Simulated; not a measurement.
# Zn2Ni2Cu4, r2SCAN: a self-consistent calculation at fixed positions

Program: an electronic-structure code (development build), plane waves with its own PAW datasets. The cell is a slab in vacuum. It was generated, and needn't be a real material.

## Input

Lengths are in Å, energies in eV and positions fractional. Keys for the starting density, mixing and convergence are left out.

```yaml
crystal:
  lattice:
    - [3.606352, 0.0, 0.0]
    - [-0.093292, 3.526785, 0.0]
    - [0.0, 0.0, 14.466546]
  atoms:
    - { symbol: Zn, position: [0.482288, 0.486588, 0.054514] }
    - { symbol: Zn, position: [0.526194, 0.469135, 0.324606] }
    - { symbol: Ni, position: [0.002238, 0.979339, 0.062703] }
    - { symbol: Ni, position: [0.052676, 0.00615, 0.314839] }
    - { symbol: Cu, position: [0.048448, 0.513089, 0.186476] }
    - { symbol: Cu, position: [0.067381, 0.497552, 0.45002] }
    - { symbol: Cu, position: [0.59621, 0.981843, 0.198138] }
    - { symbol: Cu, position: [0.534453, 0.953772, 0.447502] }
kpoints:
  mp_grid: { grid: [5, 5, 1], shift: [0.0, 0.0, 0.0] }
magnetization:
  spin_polarized: false
scf:
  occupations: { method: fermi_dirac }
  lower_state_search: "off"
hamiltonian:
  pseudopotentials: { kind: paw }
  xc: r2scan
basis:
  ecutwfc: 500
```

## Result

- Free energy: -44864.2783 eV per cell, -5608.0348 eV per atom (its zero depends on the PAW datasets)
- Energy extrapolated to zero smearing: -44864.1991 eV per cell
- Valence electrons: 136
- k-points at the start of the run: 13
- Spin: not polarised

Electrons near each atom are the smooth valence density's integral over a sphere (radii in Å: Zn 1.40, Ni 1.38, Cu 1.40). The spheres may overlap, only waves up to 11 Å⁻¹ are summed, and the values aren't ionic charges.

| Atom | Electrons |
|---|---|
| Zn 1 | 11.30 |
| Zn 2 | 11.68 |
| Ni 3 | 17.51 |
| Ni 4 | 17.84 |
| Cu 5 | 18.81 |
| Cu 6 | 18.55 |
| Cu 7 | 18.83 |
| Cu 8 | 18.58 |

Long-wave Fourier components of the smooth valence density, as its integral over the cell times exp(-iG·r), in electrons:

| h k l | d, Å | Re | Im |
|---|---|---|---|
| 0 0 1 | 14.466 | -7.15 | -84.5 |
| 0 0 2 | 7.233 | 4.22 | 0.05 |
| 0 0 3 | 4.822 | -12.6 | -28.7 |
| 0 0 4 | 3.617 | 10.4 | 13.6 |
| 1 0 0 | 3.605 | 11.4 | -3.41 |
| 0 1 0 | 3.527 | 10.3 | 6.08 |
| 1 0 1 | 3.498 | 5.81 | -4.21 |
| 1 0 -1 | 3.498 | 6.36 | 12.2 |
| 0 1 1 | 3.426 | 5.22 | -9.12 |
| 0 1 -1 | 3.426 | 0.05 | 7.37 |
| 1 0 2 | 3.227 | 3.49 | -10.2 |
| 1 0 -2 | 3.227 | -6.60 | 0.80 |
| 0 1 2 | 3.170 | -1.69 | 3.65 |
| 0 1 -2 | 3.170 | -5.69 | 2.51 |

This state isn't known to be the ground state.
